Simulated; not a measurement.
# Ni2O4Ag, PBEsol: a self-consistent calculation at fixed positions

Program: an electronic-structure code (development build), plane waves with its own PAW datasets. The cell is a crystal's, with a point defect. It was generated, and needn't be a real material.

## Input

Lengths are in Å, energies in eV and positions fractional. Keys for the starting density, mixing and convergence are left out.

```yaml
crystal:
  lattice:
    - [1.533776, 2.628741, 0.004225]
    - [-1.578814, 2.654744, 0.007242]
    - [-0.012306, 0.027001, 12.136431]
  atoms:
    - { symbol: Ni, position: [0.009911, 0.997613, 0.003286] }
    - { symbol: Ni, position: [0.996605, 0.986452, 0.511046] }
    - { symbol: O, position: [0.331547, 0.306171, 0.082646] }
    - { symbol: O, position: [0.669042, 0.648782, 0.580714] }
    - { symbol: O, position: [0.313619, 0.292904, 0.416029] }
    - { symbol: O, position: [0.661646, 0.675035, 0.910781] }
    - { symbol: Ag, position: [0.290818, 0.37135, 0.234217] }
kpoints:
  mp_grid: { grid: [7, 7, 2], shift: [0.0, 0.5, 0.5] }
magnetization:
  spin_polarized: false
scf:
  occupations: { method: fermi_dirac }
  lower_state_search: "off"
hamiltonian:
  pseudopotentials: { kind: paw }
  xc: pbesol
basis:
  ecutwfc: 420
```

## Result

- Free energy: -21367.5932 eV per cell, -3052.5133 eV per atom (its zero depends on the PAW datasets)
- Energy extrapolated to zero smearing: -21367.5063 eV per cell
- Valence electrons: 79
- k-points at the start of the run: 49
- Spin: not polarised

Electrons near each atom are the smooth valence density's integral over a sphere (radii in Å: Ni 1.38, O 0.95, Ag 1.40). The spheres may overlap, only waves up to 11 Å⁻¹ are summed, and the values aren't ionic charges.

| Atom | Electrons |
|---|---|
| Ni 1 | 17.78 |
| Ni 2 | 17.87 |
| O 3 | 5.68 |
| O 4 | 5.47 |
| O 5 | 5.47 |
| O 6 | 5.36 |
| Ag 7 | 18.31 |

Long-wave Fourier components of the smooth valence density, as its integral over the cell times exp(-iG·r), in electrons:

| h k l | d, Å | Re | Im |
|---|---|---|---|
| 0 0 1 | 12.136 | 1.72 | -17.3 |
| 0 0 2 | 6.068 | 27.1 | -5.91 |
| 0 0 3 | 4.045 | -4.73 | 16.2 |
| 0 0 4 | 3.034 | 29.1 | -0.44 |
| 0 1 0 | 2.701 | 10.7 | -7.94 |
| 1 0 0 | 2.662 | 14.8 | -11.8 |
| 1 1 0 | 2.641 | 9.74 | 8.88 |
| 0 1 1 | 2.639 | -15.8 | 6.03 |
| 0 1 -1 | 2.635 | 15.0 | -8.93 |
| 1 0 1 | 2.600 | -18.4 | 0.95 |
| 1 0 -1 | 2.600 | 17.0 | -5.31 |
| 1 1 1 | 2.583 | 15.2 | 7.20 |
| 1 1 -1 | 2.579 | -15.8 | -7.50 |
| 0 1 2 | 2.472 | 26.5 | 8.15 |

This state isn't known to be the ground state.
